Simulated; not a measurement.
# N2C8Br4Pd2, PBE: a self-consistent calculation at fixed positions

Program: an electronic-structure code (development build), plane waves with its own PAW datasets. The cell is a known structure type with other elements put in, then strained and with its atoms displaced. It was generated, and needn't be a real material.

## Input

Lengths are in Å, energies in eV and positions fractional. Keys for the starting density, mixing and convergence are left out.

```yaml
crystal:
  lattice:
    - [0.013471, 6.776027, -0.012705]
    - [6.969613, -3.374179, 0.002867]
    - [-2.054462, 3.39904, -8.089414]
  atoms:
    - { symbol: "N", position: [0.876215, 0.871303, 0.114705] }
    - { symbol: "N", position: [0.125418, 0.125115, 0.884521] }
    - { symbol: C, position: [0.862748, 0.024895, 0.305163] }
    - { symbol: C, position: [0.113373, 0.993592, 0.720192] }
    - { symbol: C, position: [0.758921, 0.656711, 0.133077] }
    - { symbol: C, position: [0.221931, 0.337603, 0.868891] }
    - { symbol: C, position: [0.797012, 0.941407, 0.021581] }
    - { symbol: C, position: [0.853174, 0.084726, 0.971992] }
    - { symbol: C, position: [0.254528, 0.10523, 0.981476] }
    - { symbol: C, position: [0.148223, 0.919561, 0.014225] }
    - { symbol: Br, position: [0.129903, 0.614953, 0.317845] }
    - { symbol: Br, position: [0.85927, 0.397632, 0.679159] }
    - { symbol: Pd, position: [0.25991, 0.503738, 0.477113] }
    - { symbol: Pd, position: [0.749017, 0.497361, 0.518537] }
    - { symbol: Br, position: [0.476469, 0.267927, 0.358077] }
    - { symbol: Br, position: [0.555589, 0.759017, 0.648963] }
kpoints:
  mp_grid: { grid: [3, 3, 3], shift: [0.0, 0.0, 0.0] }
magnetization:
  spin_polarized: false
scf:
  occupations: { method: fermi_dirac }
  lower_state_search: "off"
hamiltonian:
  pseudopotentials: { kind: paw }
  xc: pbe
basis:
  ecutwfc: 420
```

## Result

- Free energy: -27818.7828 eV per cell, -1738.6739 eV per atom (its zero depends on the PAW datasets)
- Energy extrapolated to zero smearing: -27818.4452 eV per cell
- Valence electrons: 106
- k-points at the start of the run: 14
- Spin: not polarised

Electrons near each atom are the smooth valence density's integral over a sphere (radii in Å: N 1.02, C 1.06, Br 1.40, Pd 1.40). The spheres may overlap, only waves up to 11 Å⁻¹ are summed, and the values aren't ionic charges.

| Atom | Electrons |
|---|---|
| N 1 | 5.19 |
| N 2 | 5.39 |
| C 3 | 3.11 |
| C 4 | 3.45 |
| C 5 | 3.28 |
| C 6 | 3.31 |
| C 7 | 4.56 |
| C 8 | 4.36 |
| C 9 | 4.07 |
| C 10 | 3.89 |
| Br 11 | 6.03 |
| Br 12 | 6.09 |
| Pd 13 | 17.08 |
| Pd 14 | 17.26 |
| Br 15 | 6.05 |
| Br 16 | 5.97 |

Long-wave Fourier components of the smooth valence density, as its integral over the cell times exp(-iG·r), in electrons:

| h k l | d, Å | Re | Im |
|---|---|---|---|
| 0 0 1 | 8.084 | -21.5 | 0.07 |
| 0 1 0 | 6.761 | -20.2 | -0.89 |
| 0 1 -1 | 5.960 | 41.1 | -2.34 |
| 1 0 0 | 5.894 | 12.1 | 1.55 |
| 1 -1 1 | 5.887 | 14.8 | 0.85 |
| 1 0 1 | 5.492 | 12.9 | -0.83 |
| 1 -1 0 | 5.463 | 15.3 | -0.22 |
| 0 1 1 | 4.652 | 49.1 | 0.49 |
| 1 -1 2 | 4.271 | 0.25 | -0.36 |
| 1 0 -1 | 4.264 | 11.0 | -1.86 |
| 0 0 2 | 4.042 | 26.4 | 1.86 |
| 0 1 -2 | 3.921 | -31.6 | -1.02 |
| 1 1 0 | 3.840 | 2.10 | 0.58 |
| 1 0 2 | 3.831 | 21.0 | -0.07 |

This state isn't known to be the ground state.
